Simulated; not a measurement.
# O4Na2Mn2, r2SCAN +U: a self-consistent calculation at fixed positions

Program: an electronic-structure code (development build), plane waves with its own PAW datasets. The cell is a slab in vacuum. It was generated, and needn't be a real material.

## Input

Lengths are in Å, energies in eV and positions fractional. Keys for the starting density, mixing and convergence are left out.

```yaml
crystal:
  lattice:
    - [2.851374, 0.0, 0.0]
    - [0.008549, -4.740928, 0.0]
    - [0.0, 0.0, 18.44167]
  atoms:
    - { symbol: O, position: [0.266962, 0.766992, 0.058733] }
    - { symbol: O, position: [0.675153, 0.241035, 0.289023] }
    - { symbol: Na, position: [0.222765, 0.225796, 0.043762] }
    - { symbol: Na, position: [0.766809, 0.729544, 0.297945] }
    - { symbol: O, position: [0.277411, 0.797315, 0.201038] }
    - { symbol: O, position: [0.756436, 0.24773, 0.149694] }
    - { symbol: Mn, position: [0.257397, 0.228495, 0.212245], spin: 4.5 }
    - { symbol: Mn, position: [0.755986, 0.747611, 0.130387], spin: 4.5 }
kpoints:
  mp_grid: { grid: [6, 4, 1], shift: [0.0, 0.0, 0.0] }
magnetization:
  spin_polarized: true
scf:
  occupations: { method: methfessel_paxton, width: 0.0264 }
hamiltonian:
  pseudopotentials: { kind: paw }
  xc: r2scan
  hubbard:
    projectors: all-electron-ortho-atomic
    sites: [{ species: Mn, l: d, u_eff: 4.4 }]
basis:
  ecutwfc: 500
```

## Result

- Free energy: -13059.6532 eV per cell, -1632.4567 eV per atom (its zero depends on the PAW datasets)
- Energy extrapolated to zero smearing: -13059.6532 eV per cell
- Valence electrons: 72
- k-points at the start of the run: 14
- Spin: collinear
- Total spin moment of the cell: about 8.0 μB

Electrons near each atom are the smooth valence density's integral over a sphere (radii in Å: O 0.95, Na 1.40, Mn 1.40). The spheres may overlap, only waves up to 11 Å⁻¹ are summed, and the values aren't ionic charges. The spin moments are the program's own, from other spheres that don't overlap.

| Atom | Electrons | Spin moment, μB |
|---|---|---|
| O 1 | 5.70 | -0.09 |
| O 2 | 5.67 | -0.10 |
| Na 3 | 8.39 | 0.00 |
| Na 4 | 8.41 | 0.00 |
| O 5 | 5.81 | 0.01 |
| O 6 | 5.86 | 0.07 |
| Mn 7 | 15.40 | 3.31 |
| Mn 8 | 14.90 | 3.45 |

Long-wave Fourier components of the smooth valence density, as the integral over the cell of the density times exp(-iG·r), in electrons:

| h k l | d, Å | Re | Im |
|---|---|---|---|
| 0 0 1 | 18.442 | 28.9 | -54.6 |
| 0 0 2 | 9.221 | -20.9 | -30.5 |
| 0 0 3 | 6.147 | -10.7 | 1.50 |
| 0 1 0 | 4.741 | 4.27 | -0.14 |
| 0 0 4 | 4.610 | 2.17 | -4.11 |
| 0 1 1 | 4.592 | 2.01 | -1.86 |
| 0 1 -1 | 4.592 | 3.30 | 4.07 |
| 0 1 2 | 4.216 | 1.73 | 0.76 |
| 0 1 -2 | 4.216 | -3.34 | 6.56 |
| 0 1 3 | 3.754 | 8.09 | -0.36 |
| 0 1 -3 | 3.754 | -11.4 | -1.31 |
| 0 0 5 | 3.688 | -3.07 | -4.35 |
| 0 1 4 | 3.305 | 8.40 | -12.3 |
| 0 1 -4 | 3.305 | -4.91 | -15.7 |

This state isn't known to be the ground state.
